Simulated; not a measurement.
# Hg4As6Br2, r2SCAN: a self-consistent calculation at fixed positions

Program: an electronic-structure code (development build), plane waves with its own PAW datasets. The cell is a known structure type with other elements put in, at an estimated volume. It was generated, and needn't be a real material.

## Input

Lengths are in Å, energies in eV and positions fractional. Keys for the starting density, mixing and convergence are left out.

```yaml
crystal:
  lattice:
    - [4.17816, 4.701141, 0.0]
    - [4.17816, -4.701141, 0.0]
    - [1.393686, 0.0, -7.668933]
  atoms:
    - { symbol: Hg, position: [0.147, 0.853, 0.0] }
    - { symbol: Hg, position: [0.853, 0.147, 0.5] }
    - { symbol: Hg, position: [0.651, 0.357, 0.92] }
    - { symbol: Hg, position: [0.357, 0.651, 0.42] }
    - { symbol: As, position: [0.168, 0.092, 0.685] }
    - { symbol: As, position: [0.092, 0.168, 0.185] }
    - { symbol: As, position: [0.042, 0.458, 0.995] }
    - { symbol: As, position: [0.458, 0.042, 0.495] }
    - { symbol: As, position: [0.418, 0.338, 0.21] }
    - { symbol: As, position: [0.338, 0.418, 0.71] }
    - { symbol: Br, position: [0.623, 0.875, 0.93] }
    - { symbol: Br, position: [0.875, 0.623, 0.43] }
kpoints:
  mp_grid: { grid: [3, 3, 3], shift: [0.0, 0.0, 0.0] }
magnetization:
  spin_polarized: false
scf:
  occupations: { method: fermi_dirac }
  lower_state_search: "off"
hamiltonian:
  pseudopotentials: { kind: paw }
  xc: r2scan
basis:
  ecutwfc: 500
```

## Result

- Free energy: -90084.7894 eV per cell, -7507.0658 eV per atom (its zero depends on the PAW datasets)
- Energy extrapolated to zero smearing: -90084.7862 eV per cell
- Valence electrons: 184
- k-points at the start of the run: 10
- Spin: not polarised

Electrons near each atom are the smooth valence density's integral over a sphere (radii in Å: Hg 1.40, As 1.40, Br 1.40). The spheres may overlap, only waves up to 11 Å⁻¹ are summed, and the values aren't ionic charges.

| Atom | Electrons |
|---|---|
| Hg 1 | 18.62 |
| Hg 2 | 18.62 |
| Hg 3 | 18.61 |
| Hg 4 | 18.61 |
| As 5 | 14.37 |
| As 6 | 14.37 |
| As 7 | 14.18 |
| As 8 | 14.18 |
| As 9 | 14.17 |
| As 10 | 14.17 |
| Br 11 | 6.06 |
| Br 12 | 6.06 |

Long-wave Fourier components of the smooth valence density, as its integral over the cell times exp(-iG·r), in electrons:

| h k l | d, Å | Re | Im |
|---|---|---|---|
| 0 1 0 | 6.189 | -0.95 | -35.3 |
| 1 0 0 | 6.189 | -0.95 | -35.3 |
| 0 1 1 | 5.168 | -14.5 | 2.41 |
| 1 0 1 | 5.168 | 14.5 | -2.41 |
| 1 -1 0 | 4.701 | 4.64 | 0.00 |
| 0 1 -1 | 4.528 | -23.0 | -1.12 |
| 1 0 -1 | 4.528 | 23.0 | 1.12 |
| 1 1 0 | 4.111 | 27.9 | -1.60 |
| 1 -1 1 | 4.008 | 8.91 | -33.5 |
| 1 -1 -1 | 4.008 | -8.91 | -33.5 |
| 0 0 2 | 3.834 | 37.6 | 4.91 |
| 0 1 2 | 3.476 | -11.1 | 3.80 |
| 1 0 2 | 3.476 | -11.1 | 3.80 |
| 0 2 0 | 3.095 | 3.31 | 0.11 |

This state isn't known to be the ground state.
